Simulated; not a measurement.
# CuCa7O8, r2SCAN +U: a self-consistent calculation at fixed positions

Program: an electronic-structure code (development build), plane waves with its own PAW datasets. The cell is a crystal's, with a point defect. It was generated, and needn't be a real material.

## Input

Lengths are in Å, energies in eV and positions fractional. Keys for the starting density, mixing and convergence are left out.

```yaml
crystal:
  lattice:
    - [0.0, 4.8153278, 4.8153278]
    - [4.8153278, 0.0, 4.8153278]
    - [4.8153278, 4.8153278, 0.0]
  atoms:
    - { symbol: Cu, position: [0.0, 0.0, 0.0], spin: 1.0 }
    - { symbol: Ca, position: [0.0, 0.0, 0.5] }
    - { symbol: Ca, position: [0.0, 0.5, 0.0] }
    - { symbol: Ca, position: [0.0, 0.5, 0.5] }
    - { symbol: Ca, position: [0.5, 0.0, 0.0] }
    - { symbol: Ca, position: [0.5, 0.0, 0.5] }
    - { symbol: Ca, position: [0.5, 0.5, 0.0] }
    - { symbol: Ca, position: [0.5, 0.5, 0.5] }
    - { symbol: O, position: [0.25, 0.25, 0.25] }
    - { symbol: O, position: [0.25, 0.25, 0.75] }
    - { symbol: O, position: [0.25, 0.75, 0.25] }
    - { symbol: O, position: [0.25, 0.75, 0.75] }
    - { symbol: O, position: [0.75, 0.25, 0.25] }
    - { symbol: O, position: [0.75, 0.25, 0.75] }
    - { symbol: O, position: [0.75, 0.75, 0.25] }
    - { symbol: O, position: [0.75, 0.75, 0.75] }
kpoints:
  mp_grid: { grid: [3, 3, 3], shift: [0.0, 0.0, 0.0] }
magnetization:
  spin_polarized: true
scf:
  occupations: { method: fermi_dirac }
hamiltonian:
  pseudopotentials: { kind: paw }
  xc: r2scan
  hubbard:
    projectors: all-electron-ortho-atomic
    sites: [{ species: Cu, l: d, u_eff: 5.19 }]
basis:
  ecutwfc: 500
```

## Result

- Free energy: -23955.1498 eV per cell, -1497.1969 eV per atom (its zero depends on the PAW datasets)
- Energy extrapolated to zero smearing: -23955.1450 eV per cell
- Valence electrons: 137
- k-points at the start of the run: 14 (the crystal's symmetry wasn't imposed)
- Spin: collinear
- Total spin moment of the cell: about 1.0 μB

Electrons near each atom are the smooth valence density's integral over a sphere (radii in Å: Cu 1.40, Ca 1.40, O 0.95). The spheres may overlap, only waves up to 11 Å⁻¹ are summed, and the values aren't ionic charges. The spin moments are the program's own, from other spheres that don't overlap.

| Atom | Electrons | Spin moment, μB |
|---|---|---|
| Cu 1 | 17.87 | 0.66 |
| Ca 2 | 8.60 | 0.00 |
| Ca 3 | 8.60 | 0.00 |
| Ca 4 | 8.60 | 0.00 |
| Ca 5 | 8.60 | 0.00 |
| Ca 6 | 8.60 | 0.00 |
| Ca 7 | 8.60 | 0.00 |
| Ca 8 | 8.61 | 0.01 |
| O 9 | 5.70 | 0.00 |
| O 10 | 5.66 | 0.03 |
| O 11 | 5.66 | 0.03 |
| O 12 | 5.65 | 0.12 |
| O 13 | 5.65 | 0.12 |
| O 14 | 5.66 | 0.03 |
| O 15 | 5.66 | 0.03 |
| O 16 | 5.70 | 0.00 |

Eigenvalues of the Hubbard occupation matrices (spin up; spin down):

- Cu 1 3d: 0.99 1.00 1.00 1.00 1.00; 0.37 1.00 1.00 1.00 1.00

Long-wave Fourier components of the smooth valence density, as its integral over the cell times exp(-iG·r), in electrons:

| h k l | d, Å | Re | Im |
|---|---|---|---|
| 0 0 1 | 5.560 | 9.19 | 0.00 |
| 0 1 0 | 5.560 | 9.19 | 0.00 |
| 1 0 0 | 5.560 | 9.19 | 0.00 |
| 1 1 1 | 5.560 | 9.19 | 0.00 |
| 0 1 1 | 4.815 | 9.15 | 0.00 |
| 1 0 1 | 4.815 | 9.01 | 0.00 |
| 1 1 0 | 4.815 | 9.01 | 0.00 |
| 0 1 -1 | 3.405 | 8.87 | 0.00 |
| 1 0 -1 | 3.405 | 8.98 | 0.00 |
| 1 1 2 | 3.405 | 8.98 | 0.00 |
| 1 2 1 | 3.405 | 8.98 | 0.00 |
| 1 -1 0 | 3.405 | 8.98 | 0.00 |
| 2 1 1 | 3.405 | 8.87 | 0.00 |
| 0 1 2 | 2.904 | 8.74 | 0.00 |

This state isn't known to be the ground state.
